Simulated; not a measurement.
# LiCl, PBE: a self-consistent calculation at fixed positions

Program: an electronic-structure code (development build), plane waves with its own PAW datasets. The cell matches entry 1010326 of the Crystallography Open Database, at 1.007 times its volume per atom.

## Input

Lengths are in Å, energies in eV and positions fractional. Keys for the starting density, mixing and convergence are left out.

```yaml
crystal:
  lattice:
    - [0.0, 2.577389, 2.577389]
    - [2.577389, 0.0, 2.577389]
    - [2.577389, 2.577389, 0.0]
  atoms:
    - { symbol: Li, position: [0.0, 0.0, 0.0] }
    - { symbol: Cl, position: [0.5, 0.5, 0.5] }
kpoints:
  mp_grid: { grid: [6, 6, 6], shift: [0.0, 0.0, 0.0] }
magnetization:
  spin_polarized: false
scf:
  occupations: { method: gaussian, width: 0.2839 }
  lower_state_search: "off"
hamiltonian:
  pseudopotentials: { kind: paw }
  xc: pbe
basis:
  ecutwfc: 420
```

## Result

- Free energy: -1287.8338 eV per cell, -643.9169 eV per atom (its zero depends on the PAW datasets)
- Energy extrapolated to zero smearing: -1287.8338 eV per cell
- Valence electrons: 10
- k-points at the start of the run: 16
- Spin: not polarised

Electrons near each atom are the smooth valence density's integral over a sphere (radii in Å: Li 1.40, Cl 1.28). The spheres may overlap, only waves up to 11 Å⁻¹ are summed, and the values aren't ionic charges.

| Atom | Electrons |
|---|---|
| Li 1 | 2.62 |
| Cl 2 | 6.27 |

Long-wave Fourier components of the smooth valence density, as its integral over the cell times exp(-iG·r), in electrons:

| h k l | d, Å | Re | Im |
|---|---|---|---|
| 0 0 1 | 2.976 | -1.70 | 0.00 |
| 0 1 0 | 2.976 | -1.70 | 0.00 |
| 1 0 0 | 2.976 | -1.70 | 0.00 |
| 1 1 1 | 2.976 | -1.70 | 0.00 |
| 0 1 1 | 2.577 | 4.42 | 0.00 |
| 1 0 1 | 2.577 | 4.42 | 0.00 |
| 1 1 0 | 2.577 | 4.42 | 0.00 |
| 1 2 1 | 1.823 | 2.35 | 0.00 |
| 2 1 1 | 1.823 | 2.35 | 0.00 |
| 0 1 -1 | 1.823 | 2.35 | 0.00 |
| 1 0 -1 | 1.823 | 2.35 | 0.00 |
| 1 1 2 | 1.823 | 2.35 | 0.00 |
| 1 -1 0 | 1.823 | 2.35 | 0.00 |
| 0 1 2 | 1.554 | 0.95 | 0.00 |

This state isn't known to be the ground state.
